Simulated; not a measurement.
# C2Y, PBEsol: a self-consistent calculation at fixed positions

Program: an electronic-structure code (development build), plane waves with its own PAW datasets. The cell is a known structure type with other elements put in, at an estimated volume. It was generated, and needn't be a real material.

## Input

Lengths are in Å, energies in eV and positions fractional. Keys for the starting density, mixing and convergence are left out.

```yaml
crystal:
  lattice:
    - [3.62133, 0.0, 0.0]
    - [-1.810665, 3.136164, 0.0]
    - [0.0, 0.0, 3.530303]
  atoms:
    - { symbol: C, position: [0.3333, 0.6667, 0.5] }
    - { symbol: C, position: [0.6666, 0.3333, 0.5] }
    - { symbol: "Y", position: [0.0, 0.0, 0.0] }
kpoints:
  mp_grid: { grid: [6, 6, 5], shift: [0.0, 0.0, 0.0] }
magnetization:
  spin_polarized: false
scf:
  occupations: { method: fermi_dirac }
  lower_state_search: "off"
hamiltonian:
  pseudopotentials: { kind: paw }
  xc: pbesol
basis:
  ecutwfc: 420
```

## Result

- Free energy: -4285.6098 eV per cell, -1428.5366 eV per atom (its zero depends on the PAW datasets)
- Energy extrapolated to zero smearing: -4285.5791 eV per cell
- Valence electrons: 19
- k-points at the start of the run: 39
- Spin: not polarised

Electrons near each atom are the smooth valence density's integral over a sphere (radii in Å: C 1.06, Y 1.40). The spheres may overlap, only waves up to 11 Å⁻¹ are summed, and the values aren't ionic charges.

| Atom | Electrons |
|---|---|
| C 1 | 3.39 |
| C 2 | 3.39 |
| Y 3 | 8.91 |

Long-wave Fourier components of the smooth valence density, as its integral over the cell times exp(-iG·r), in electrons:

| h k l | d, Å | Re | Im |
|---|---|---|---|
| 0 0 1 | 3.530 | 0.99 | 0.00 |
| 0 1 0 | 3.136 | 3.08 | 0.00 |
| 1 0 0 | 3.136 | 3.08 | 0.00 |
| 1 -1 0 | 3.136 | 3.08 | 0.00 |
| 0 1 1 | 2.345 | 5.31 | 0.00 |
| 0 1 -1 | 2.345 | 5.31 | 0.00 |
| 1 0 1 | 2.345 | 5.31 | 0.00 |
| 1 0 -1 | 2.345 | 5.31 | 0.00 |
| 1 -1 1 | 2.345 | 5.31 | 0.00 |
| 1 -1 -1 | 2.345 | 5.31 | 0.00 |
| 1 1 0 | 1.811 | 4.00 | 0.00 |
| 1 -2 0 | 1.811 | 4.00 | 0.00 |
| 2 -1 0 | 1.811 | 4.00 | 0.00 |
| 0 0 2 | 1.765 | 3.31 | 0.00 |

This state isn't known to be the ground state.
